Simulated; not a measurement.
# Tl3Pt3, a composed functional: a self-consistent calculation at fixed positions

Program: an electronic-structure code (development build), plane waves with its own PAW datasets. The cell is strained, with displaced atoms. It was generated, and needn't be a real material.

## Input

Lengths are in Å, energies in eV and positions fractional. Keys for the starting density, mixing and convergence are left out.

```yaml
crystal:
  lattice:
    - [2.79631, 4.861882, 0.002554]
    - [-2.811919, 4.870894, 0.003296]
    - [-0.000614, 0.002796, 4.646626]
  atoms:
    - { symbol: Tl, position: [0.465462, 0.51842, 0.949854] }
    - { symbol: Tl, position: [0.544648, 0.957193, 0.014742] }
    - { symbol: Tl, position: [0.003872, 0.515435, 0.991926] }
    - { symbol: Pt, position: [0.028823, 0.003776, 0.027745] }
    - { symbol: Pt, position: [0.315419, 0.346498, 0.48965] }
    - { symbol: Pt, position: [0.649848, 0.649978, 0.487137] }
kpoints:
  mp_grid: { grid: [4, 4, 4], shift: [0.5, 0.0, 0.5] }
magnetization:
  spin_polarized: false
scf:
  occupations: { method: methfessel_paxton, width: 0.0109 }
  lower_state_search: "off"
hamiltonian:
  pseudopotentials: { kind: paw }
  xc: { exchange: r2scan, correlation: pbesol }
basis:
  ecutwfc: 500
```

## Result

- Free energy: -72065.5545 eV per cell, -12010.9257 eV per atom (its zero depends on the PAW datasets)
- Energy extrapolated to zero smearing: -72065.5544 eV per cell
- Valence electrons: 93
- k-points at the start of the run: 32
- Spin: not polarised

Electrons near each atom are the smooth valence density's integral over a sphere (radii in Å: Tl 1.40, Pt 1.40). The spheres may overlap, only waves up to 11 Å⁻¹ are summed, and the values aren't ionic charges.

| Atom | Electrons |
|---|---|
| Tl 1 | 11.67 |
| Tl 2 | 11.61 |
| Tl 3 | 11.65 |
| Pt 4 | 16.97 |
| Pt 5 | 16.94 |
| Pt 6 | 16.98 |

Long-wave Fourier components of the smooth valence density, as its integral over the cell times exp(-iG·r), in electrons:

| h k l | d, Å | Re | Im |
|---|---|---|---|
| 1 1 0 | 4.866 | -7.65 | -2.17 |
| 0 1 0 | 4.866 | -12.4 | 4.22 |
| 1 0 0 | 4.853 | -9.26 | -3.89 |
| 0 0 1 | 4.647 | 13.7 | -2.00 |
| 1 1 1 | 3.363 | 12.6 | 1.92 |
| 0 1 1 | 3.362 | 18.1 | -0.96 |
| 0 1 -1 | 3.359 | 18.1 | 8.02 |
| 1 1 -1 | 3.359 | 14.5 | -0.84 |
| 1 0 1 | 3.357 | 17.0 | -2.89 |
| 1 0 -1 | 3.356 | 16.2 | 1.92 |
| 1 2 0 | 2.812 | 23.6 | -2.67 |
| 2 1 0 | 2.804 | 23.0 | -2.19 |
| 1 -1 0 | 2.804 | 24.6 | 5.35 |
| 2 2 0 | 2.433 | 12.7 | -6.43 |

This state isn't known to be the ground state.
